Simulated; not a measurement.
# B2Yb, PBE: a self-consistent calculation at fixed positions

Program: an electronic-structure code (development build), plane waves with its own PAW datasets. The cell is a known structure type with other elements put in, then strained and with its atoms displaced. It was generated, and needn't be a real material.

## Input

Lengths are in Å, energies in eV and positions fractional. Keys for the starting density, mixing and convergence are left out.

```yaml
crystal:
  lattice:
    - [1.690042, 3.023444, -0.024445]
    - [-1.67806, 3.016526, -0.030412]
    - [0.0066, -0.035033, 3.787072]
  atoms:
    - { symbol: B, position: [0.360594, 0.306318, 0.512727] }
    - { symbol: B, position: [0.657842, 0.687159, 0.52543] }
    - { symbol: Yb, position: [0.008348, 0.980643, 0.023383] }
kpoints:
  mp_grid: { grid: [6, 6, 5], shift: [0.5, 0.0, 0.0] }
magnetization:
  spin_polarized: false
scf:
  occupations: { method: fermi_dirac }
  lower_state_search: "off"
hamiltonian:
  pseudopotentials: { kind: paw }
  xc: pbe
basis:
  ecutwfc: 420
```

## Result

- Free energy: -14107.7246 eV per cell, -4702.5749 eV per atom (its zero depends on the PAW datasets)
- Energy extrapolated to zero smearing: -14107.6544 eV per cell
- Valence electrons: 30
- k-points at the start of the run: 90
- Spin: not polarised

Electrons near each atom are the smooth valence density's integral over a sphere (radii in Å: B 1.15, Yb 1.40). The spheres may overlap, only waves up to 11 Å⁻¹ are summed, and the values aren't ionic charges.

| Atom | Electrons |
|---|---|
| B 1 | 2.79 |
| B 2 | 2.79 |
| Yb 3 | 22.16 |

Long-wave Fourier components of the smooth valence density, as its integral over the cell times exp(-iG·r), in electrons:

| h k l | d, Å | Re | Im |
|---|---|---|---|
| 0 0 1 | 3.787 | 14.6 | -2.27 |
| 1 1 0 | 3.020 | 14.9 | 1.20 |
| 1 0 0 | 2.947 | 14.6 | -0.76 |
| 0 1 0 | 2.936 | 15.1 | 1.95 |
| 1 1 -1 | 2.382 | 14.5 | 3.05 |
| 1 1 1 | 2.340 | 14.6 | -1.22 |
| 0 1 -1 | 2.334 | 13.9 | 3.72 |
| 1 0 -1 | 2.332 | 14.7 | 1.35 |
| 1 0 1 | 2.319 | 14.3 | -2.86 |
| 0 1 1 | 2.307 | 14.1 | -0.39 |
| 0 0 2 | 1.893 | 11.2 | -3.36 |
| 2 1 0 | 1.731 | 10.3 | 0.13 |
| 1 2 0 | 1.725 | 9.97 | 1.87 |
| 1 -1 0 | 1.684 | 9.61 | -1.67 |

This state isn't known to be the ground state.
